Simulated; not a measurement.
# Cd2Br4, a composed functional: a self-consistent calculation at fixed positions

Program: an electronic-structure code (development build), plane waves with its own PAW datasets. The cell is strained, with displaced atoms. It was generated, and needn't be a real material.

## Input

Lengths are in Å, energies in eV and positions fractional. Keys for the starting density, mixing and convergence are left out.

```yaml
crystal:
  lattice:
    - [5.923542, 3.141951, -0.225077]
    - [-2.046893, 3.267315, -0.048945]
    - [-0.102561, -2.326464, 5.924211]
  atoms:
    - { symbol: Cd, position: [0.967281, 0.958127, 0.987312] }
    - { symbol: Cd, position: [0.495088, 0.516262, 0.975003] }
    - { symbol: Br, position: [0.121517, 0.379764, 0.730735] }
    - { symbol: Br, position: [0.62044, 0.887152, 0.73545] }
    - { symbol: Br, position: [0.386093, 0.100242, 0.257123] }
    - { symbol: Br, position: [0.895509, 0.596225, 0.238031] }
kpoints:
  mp_grid: { grid: [2, 3, 2], shift: [0, 0, 0] }
magnetization:
  spin_polarized: false
scf:
  occupations: { method: fermi_dirac }
hamiltonian:
  pseudopotentials: { kind: paw }
  xc:
    exchange: pbe
    correlation: pbe
    exx: { coeff: 0.169, omega: 0.294 }
basis:
  ecutwfc: 420
```

## Result

The hybrid ran on the mesh above. Its free energy and density were then corrected to a 3×5×3 mesh, by adding the change that a PBE run showed between the two meshes.

- Free energy: -27655.9401 eV per cell, -4609.3234 eV per atom (its zero depends on the PAW datasets)
- Valence electrons: 68
- k-points at the start of the run: 8
- Spin: not polarised

Electrons near each atom are the smooth valence density's integral over a sphere (radii in Å: Cd 1.40, Br 1.40). The spheres may overlap, only waves up to 11 Å⁻¹ are summed, and the values aren't ionic charges.

| Atom | Electrons |
|---|---|
| Cd 1 | 18.80 |
| Cd 2 | 18.71 |
| Br 3 | 6.16 |
| Br 4 | 6.23 |
| Br 5 | 6.13 |
| Br 6 | 6.21 |

Long-wave Fourier components of the smooth valence density, as its integral over the cell times exp(-iG·r), in electrons:

| h k l | d, Å | Re | Im |
|---|---|---|---|
| 1 0 0 | 6.476 | -0.18 | 2.77 |
| 0 0 1 | 5.850 | 34.0 | 4.07 |
| 1 0 -1 | 5.016 | 0.60 | 4.91 |
| 1 0 1 | 3.881 | -0.23 | 1.76 |
| 0 1 -1 | 3.685 | -0.10 | 6.83 |
| 0 1 0 | 3.621 | -0.38 | 5.21 |
| 1 -1 0 | 3.384 | 26.3 | 1.31 |
| 2 0 0 | 3.238 | 28.5 | 6.36 |
| 1 1 -1 | 3.211 | 27.8 | 2.11 |
| 2 0 -1 | 3.195 | 14.5 | 4.96 |
| 1 -1 1 | 3.194 | 14.8 | 4.76 |
| 1 1 0 | 2.976 | 14.0 | 4.88 |
| 1 0 -2 | 2.961 | 0.20 | 5.17 |
| 0 0 2 | 2.925 | 14.9 | 4.90 |

This state isn't known to be the ground state.
